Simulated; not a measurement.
# Y2Mn2O6, a composed functional: a self-consistent calculation at fixed positions

Program: an electronic-structure code (development build), plane waves with its own PAW datasets. The cell is strained, with displaced atoms. It was generated, and needn't be a real material.

## Input

Lengths are in Å, energies in eV and positions fractional. Keys for the starting density, mixing and convergence are left out.

```yaml
crystal:
  lattice:
    - [1.792864, 3.148999, 0.007549]
    - [-3.616125, 0.017544, 0.003506]
    - [-0.010966, 0.033595, 11.56944]
  atoms:
    - { symbol: "Y", position: [0.957548, 0.964853, 0.998339] }
    - { symbol: "Y", position: [0.984932, 0.013095, 0.500315] }
    - { symbol: Mn, position: [0.680517, 0.316615, 0.252477] }
    - { symbol: Mn, position: [0.308591, 0.656789, 0.735744] }
    - { symbol: O, position: [0.973461, 0.010465, 0.261416] }
    - { symbol: O, position: [0.036247, 0.007731, 0.751951] }
    - { symbol: O, position: [0.639037, 0.382547, 0.088136] }
    - { symbol: O, position: [0.367349, 0.634098, 0.581498] }
    - { symbol: O, position: [0.643614, 0.320025, 0.412073] }
    - { symbol: O, position: [0.359841, 0.695661, 0.899767] }
kpoints:
  mp_grid: { grid: [6, 6, 2], shift: [0.5, 0.0, 0.5] }
magnetization:
  spin_polarized: false
scf:
  occupations: { method: fermi_dirac }
  lower_state_search: "off"
hamiltonian:
  pseudopotentials: { kind: paw }
  xc:
    exchange: { pbe: { weight: 1.0, kappa: 1.194, mu: 0.2457 } }
    correlation: pbe
basis:
  ecutwfc: 420
```

## Result

- Free energy: -18994.2467 eV per cell, -1899.4247 eV per atom (its zero depends on the PAW datasets)
- Energy extrapolated to zero smearing: -18993.9884 eV per cell
- Valence electrons: 88
- k-points at the start of the run: 36
- Spin: not polarised

Electrons near each atom are the smooth valence density's integral over a sphere (radii in Å: Y 1.40, Mn 1.40, O 0.95). The spheres may overlap, only waves up to 11 Å⁻¹ are summed, and the values aren't ionic charges.

| Atom | Electrons |
|---|---|
| Y 1 | 8.96 |
| Y 2 | 9.01 |
| Mn 3 | 15.03 |
| Mn 4 | 15.11 |
| O 5 | 5.59 |
| O 6 | 5.58 |
| O 7 | 5.74 |
| O 8 | 5.82 |
| O 9 | 5.76 |
| O 10 | 5.72 |

Long-wave Fourier components of the smooth valence density, as its integral over the cell times exp(-iG·r), in electrons:

| h k l | d, Å | Re | Im |
|---|---|---|---|
| 0 0 1 | 11.569 | -2.24 | 0.26 |
| 0 0 2 | 5.785 | -10.6 | -0.26 |
| 0 0 3 | 3.856 | 2.70 | 0.31 |
| 1 0 0 | 3.158 | -0.39 | 1.62 |
| 0 1 0 | 3.151 | -0.12 | -0.10 |
| 1 -1 0 | 3.125 | 1.75 | 1.90 |
| 1 0 1 | 3.051 | 28.6 | 2.08 |
| 0 1 1 | 3.044 | -25.9 | 1.41 |
| 1 0 -1 | 3.042 | -28.1 | 1.10 |
| 0 1 -1 | 3.037 | 26.6 | 3.42 |
| 1 -1 1 | 3.018 | -22.9 | -2.09 |
| 1 -1 -1 | 3.016 | 24.0 | -3.14 |
| 0 0 4 | 2.892 | 27.2 | 0.34 |
| 1 0 2 | 2.778 | 2.27 | 3.63 |

This state isn't known to be the ground state.
